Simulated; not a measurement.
# Pb4As2O6Cl4, PBE: a self-consistent calculation at fixed positions

Program: an electronic-structure code (development build), plane waves with its own PAW datasets. The cell is strained, with displaced atoms. It was generated, and needn't be a real material.

## Input

Lengths are in Å, energies in eV and positions fractional. Keys for the starting density, mixing and convergence are left out.

```yaml
crystal:
  lattice:
    - [6.219607, -0.228381, -0.013703]
    - [-0.196849, 5.480618, 0.03385]
    - [-0.12845, 0.060919, 9.703645]
  atoms:
    - { symbol: Pb, position: [0.292846, 0.252571, 0.441412] }
    - { symbol: Pb, position: [0.710299, 0.754056, 0.564619] }
    - { symbol: Pb, position: [0.534907, 0.25597, 0.834557] }
    - { symbol: Pb, position: [0.472269, 0.750789, 0.160371] }
    - { symbol: As, position: [0.777207, 0.249798, 0.316322] }
    - { symbol: As, position: [0.22341, 0.748234, 0.686889] }
    - { symbol: O, position: [0.741618, 0.243055, 0.122659] }
    - { symbol: O, position: [0.254766, 0.75489, 0.875791] }
    - { symbol: O, position: [0.599379, 0.017997, 0.351458] }
    - { symbol: O, position: [0.401466, 0.511241, 0.64891] }
    - { symbol: O, position: [0.407371, 0.9961, 0.645034] }
    - { symbol: O, position: [0.584822, 0.492934, 0.357093] }
    - { symbol: Cl, position: [0.242272, 0.243897, 0.100067] }
    - { symbol: Cl, position: [0.756886, 0.759476, 0.897824] }
    - { symbol: Cl, position: [0.883273, 0.24904, 0.666922] }
    - { symbol: Cl, position: [0.112931, 0.747251, 0.340716] }
kpoints:
  mp_grid: { grid: [3, 4, 2], shift: [0.5, 0.0, 0.5] }
magnetization:
  spin_polarized: false
scf:
  occupations: { method: fermi_dirac }
  lower_state_search: "off"
hamiltonian:
  pseudopotentials: { kind: paw }
  xc: pbe
basis:
  ecutwfc: 420
```

## Result

- Free energy: -65061.1674 eV per cell, -4066.3230 eV per atom (its zero depends on the PAW datasets)
- Energy extrapolated to zero smearing: -65061.0244 eV per cell
- Valence electrons: 150
- k-points at the start of the run: 12
- Spin: not polarised

Electrons near each atom are the smooth valence density's integral over a sphere (radii in Å: Pb 1.40, As 1.40, O 0.95, Cl 1.28). The spheres may overlap, only waves up to 11 Å⁻¹ are summed, and the values aren't ionic charges.

| Atom | Electrons |
|---|---|
| Pb 1 | 11.84 |
| Pb 2 | 11.81 |
| Pb 3 | 11.78 |
| Pb 4 | 11.74 |
| As 5 | 15.13 |
| As 6 | 15.06 |
| O 7 | 5.45 |
| O 8 | 5.49 |
| O 9 | 5.80 |
| O 10 | 5.69 |
| O 11 | 5.72 |
| O 12 | 5.64 |
| Cl 13 | 6.09 |
| Cl 14 | 6.11 |
| Cl 15 | 6.21 |
| Cl 16 | 6.19 |

Long-wave Fourier components of the smooth valence density, as its integral over the cell times exp(-iG·r), in electrons:

| h k l | d, Å | Re | Im |
|---|---|---|---|
| 0 0 1 | 9.703 | -23.7 | 1.10 |
| 1 0 0 | 6.207 | -33.8 | 0.44 |
| 0 1 0 | 5.469 | 0.49 | -0.35 |
| 1 0 -1 | 5.264 | -16.5 | 0.25 |
| 1 0 1 | 5.194 | 14.9 | 0.26 |
| 0 0 2 | 4.851 | -18.7 | -0.15 |
| 0 1 1 | 4.789 | -18.0 | 0.18 |
| 0 1 -1 | 4.741 | 19.2 | 0.93 |
| 1 -1 0 | 4.259 | -15.5 | 0.72 |
| 1 1 0 | 3.964 | 16.2 | 1.67 |
| 1 -1 -1 | 3.928 | -16.1 | 0.14 |
| 1 -1 1 | 3.873 | 4.86 | 0.22 |
| 1 0 -2 | 3.850 | 14.7 | -1.17 |
| 1 0 2 | 3.795 | -7.35 | -0.01 |

This state isn't known to be the ground state.
